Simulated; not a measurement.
# Dy2Cs2Cd2Se6, PBE: a self-consistent calculation at fixed positions

Program: an electronic-structure code (development build), plane waves with its own PAW datasets. The cell matches entry 4313794 of the Crystallography Open Database, at 1.043 times its volume per atom.

## Input

Lengths are in Å, energies in eV and positions fractional. Keys for the starting density, mixing and convergence are left out.

```yaml
crystal:
  lattice:
    - [4.301271, 0.0, 0.0]
    - [2.150636, -8.024463, 0.0]
    - [0.0, 0.0, -11.237919]
  atoms:
    - { symbol: Dy, position: [0.0, 0.0, 0.0] }
    - { symbol: Dy, position: [0.0, 0.0, 0.5] }
    - { symbol: Cs, position: [0.74261, 0.51478, 0.75] }
    - { symbol: Cs, position: [0.25739, 0.48522, 0.25] }
    - { symbol: Cd, position: [0.45829, 0.08342, 0.75] }
    - { symbol: Cd, position: [0.54171, 0.91658, 0.25] }
    - { symbol: Se, position: [0.3798, 0.2404, 0.95469] }
    - { symbol: Se, position: [0.6202, 0.7596, 0.45469] }
    - { symbol: Se, position: [0.6202, 0.7596, 0.04531] }
    - { symbol: Se, position: [0.3798, 0.2404, 0.54531] }
    - { symbol: Se, position: [0.05976, 0.88048, 0.75] }
    - { symbol: Se, position: [0.94024, 0.11952, 0.25] }
kpoints:
  mp_grid: { grid: [4, 3, 2], shift: [0.0, 0.0, 0.5] }
magnetization:
  spin_polarized: false
scf:
  occupations: { method: fermi_dirac }
  lower_state_search: "off"
hamiltonian:
  pseudopotentials: { kind: paw }
  xc: pbe
basis:
  ecutwfc: 420
```

## Result

- Free energy: -81884.0949 eV per cell, -6823.6746 eV per atom (its zero depends on the PAW datasets)
- Energy extrapolated to zero smearing: -81883.2945 eV per cell
- Valence electrons: 194
- k-points at the start of the run: 7
- Spin: not polarised

Electrons near each atom are the smooth valence density's integral over a sphere (radii in Å: Dy 1.40, Cs 1.40, Cd 1.40, Se 1.40). The spheres may overlap, only waves up to 11 Å⁻¹ are summed, and the values aren't ionic charges.

| Atom | Electrons |
|---|---|
| Dy 1 | 17.77 |
| Dy 2 | 17.77 |
| Cs 3 | 6.69 |
| Cs 4 | 6.69 |
| Cd 5 | 18.80 |
| Cd 6 | 18.80 |
| Se 7 | 15.01 |
| Se 8 | 15.01 |
| Se 9 | 15.01 |
| Se 10 | 15.01 |
| Se 11 | 15.06 |
| Se 12 | 15.06 |

Long-wave Fourier components of the smooth valence density, as its integral over the cell times exp(-iG·r), in electrons:

| h k l | d, Å | Re | Im |
|---|---|---|---|
| 0 1 0 | 8.024 | 79.9 | 0.00 |
| 0 1 1 | 6.530 | 13.3 | 0.00 |
| 0 1 -1 | 6.530 | -13.3 | 0.00 |
| 0 0 2 | 5.619 | 6.00 | 0.00 |
| 0 1 2 | 4.603 | -3.15 | 0.00 |
| 0 1 -2 | 4.603 | -3.15 | 0.00 |
| 1 0 0 | 4.155 | -14.5 | 0.00 |
| 1 1 0 | 4.155 | -14.5 | 0.00 |
| 0 2 0 | 4.012 | 5.74 | 0.00 |
| 1 0 1 | 3.897 | 18.0 | 0.00 |
| 1 0 -1 | 3.897 | -18.0 | 0.00 |
| 1 1 1 | 3.897 | -18.0 | 0.00 |
| 1 1 -1 | 3.897 | 18.0 | 0.00 |
| 0 2 1 | 3.779 | 4.92 | 0.00 |

This state isn't known to be the ground state.
